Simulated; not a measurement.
# Li2SnAu, a composed functional: a self-consistent calculation at fixed positions

Program: an electronic-structure code (development build), plane waves with its own PAW datasets. The cell is a known structure type with other elements put in, at an estimated volume. It was generated, and needn't be a real material.

## Input

Lengths are in Å, energies in eV and positions fractional. Keys for the starting density, mixing and convergence are left out.

```yaml
crystal:
  lattice:
    - [0.0, 3.241139, 3.241139]
    - [3.241139, 0.0, 3.241139]
    - [3.241139, 3.241139, 0.0]
  atoms:
    - { symbol: Li, position: [0.25, 0.25, 0.25] }
    - { symbol: Li, position: [0.75, 0.75, 0.75] }
    - { symbol: Sn, position: [0.5, 0.5, 0.5] }
    - { symbol: Au, position: [0.0, 0.0, 0.0] }
kpoints:
  mp_grid: { grid: [5, 5, 5], shift: [0.0, 0.0, 0.0] }
magnetization:
  spin_polarized: false
scf:
  occupations: { method: fermi_dirac }
  lower_state_search: "off"
hamiltonian:
  pseudopotentials: { kind: paw }
  xc: { exchange: { b88: 0.46, slater: 0.54 }, correlation: pbe }
basis:
  ecutwfc: 420
```

## Result

- Free energy: -19294.5520 eV per cell, -4823.6380 eV per atom (its zero depends on the PAW datasets)
- Energy extrapolated to zero smearing: -19294.5251 eV per cell
- Valence electrons: 39
- k-points at the start of the run: 10
- Spin: not polarised

Electrons near each atom are the smooth valence density's integral over a sphere (radii in Å: Li 1.40, Sn 1.40, Au 1.40). The spheres may overlap, only waves up to 11 Å⁻¹ are summed, and the values aren't ionic charges.

| Atom | Electrons |
|---|---|
| Li 1 | 2.91 |
| Li 2 | 2.91 |
| Sn 3 | 12.20 |
| Au 4 | 17.75 |

Long-wave Fourier components of the smooth valence density, as the integral over the cell of the density times exp(-iG·r), in electrons:

| h k l | d, Å | Re | Im |
|---|---|---|---|
| 0 0 1 | 3.743 | 4.18 | 0.00 |
| 0 1 0 | 3.743 | 4.18 | 0.00 |
| 1 0 0 | 3.743 | 4.18 | 0.00 |
| 1 1 1 | 3.743 | 4.18 | 0.00 |
| 0 1 1 | 3.241 | 17.2 | 0.00 |
| 1 0 1 | 3.241 | 17.2 | 0.00 |
| 1 1 0 | 3.241 | 17.2 | 0.00 |
| 0 1 -1 | 2.292 | 18.0 | 0.00 |
| 1 0 -1 | 2.292 | 18.0 | 0.00 |
| 1 1 2 | 2.292 | 18.0 | 0.00 |
| 1 2 1 | 2.292 | 18.0 | 0.00 |
| 1 -1 0 | 2.292 | 18.0 | 0.00 |
| 2 1 1 | 2.292 | 18.0 | 0.00 |
| 0 1 2 | 1.954 | 1.70 | 0.00 |

This state isn't known to be the ground state.
